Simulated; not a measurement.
# NiF3, r2SCAN +U: a self-consistent calculation at fixed positions

Program: an electronic-structure code (development build), plane waves with its own PAW datasets. The cell is a known structure type with other elements put in, at an estimated volume. It was generated, and needn't be a real material.

## Input

Lengths are in Å, energies in eV and positions fractional. Keys for the starting density, mixing and convergence are left out.

```yaml
crystal:
  lattice:
    - [3.83418176, 0.0, 0.0]
    - [0.0, 3.83418176, 0.0]
    - [0.0, 0.0, 3.83418176]
  atoms:
    - { symbol: Ni, position: [0.0, 0.0, 0.0], spin: 3.0 }
    - { symbol: F, position: [0.5, 0.0, 0.0] }
    - { symbol: F, position: [0.0, 0.5, 0.0] }
    - { symbol: F, position: [0.0, 0.0, 0.5] }
kpoints:
  mp_grid: { grid: [5, 5, 5], shift: [0.0, 0.0, 0.0] }
magnetization:
  spin_polarized: true
scf:
  occupations: { method: fermi_dirac }
hamiltonian:
  pseudopotentials: { kind: paw }
  xc: r2scan
  hubbard:
    projectors: all-electron-ortho-atomic
    sites: [{ species: Ni, l: d, u_eff: 4.81 }]
basis:
  ecutwfc: 500
```

## Result

- Free energy: -8271.7015 eV per cell, -2067.9254 eV per atom (its zero depends on the PAW datasets)
- Energy extrapolated to zero smearing: -8271.6701 eV per cell
- Valence electrons: 39
- k-points at the start of the run: 10
- Spin: collinear
- Total spin moment of the cell: about 1.0 μB

Electrons near each atom are the smooth valence density's integral over a sphere (radii in Å: Ni 1.38, F 0.96). The spheres may overlap, only waves up to 11 Å⁻¹ are summed, and the values aren't ionic charges. The spin moments are the program's own, from other spheres that don't overlap.

| Atom | Electrons | Spin moment, μB |
|---|---|---|
| Ni 1 | 18.02 | 1.42 |
| F 2 | 6.70 | -0.16 |
| F 3 | 6.70 | -0.16 |
| F 4 | 6.70 | -0.16 |

Eigenvalues of the Hubbard occupation matrices (spin up; spin down):

- Ni 1 3d: 0.86 0.86 1.00 1.00 1.00; 0.12 0.12 1.00 1.00 1.00

Long-wave Fourier components of the smooth valence density, as the integral over the cell of the density times exp(-iG·r), in electrons:

| h k l | d, Å | Re | Im |
|---|---|---|---|
| 0 0 1 | 3.834 | 20.5 | 0.00 |
| 0 1 0 | 3.834 | 20.5 | 0.00 |
| 1 0 0 | 3.834 | 20.5 | 0.00 |
| 0 1 1 | 2.711 | 7.46 | 0.00 |
| 0 1 -1 | 2.711 | 7.46 | 0.00 |
| 1 0 1 | 2.711 | 7.46 | 0.00 |
| 1 0 -1 | 2.711 | 7.46 | 0.00 |
| 1 1 0 | 2.711 | 7.46 | 0.00 |
| 1 -1 0 | 2.711 | 7.46 | 0.00 |
| 1 1 1 | 2.214 | -1.93 | 0.00 |
| 1 1 -1 | 2.214 | -1.93 | 0.00 |
| 1 -1 1 | 2.214 | -1.93 | 0.00 |
| 1 -1 -1 | 2.214 | -1.93 | 0.00 |
| 0 0 2 | 1.917 | 21.4 | 0.00 |

This state isn't known to be the ground state.
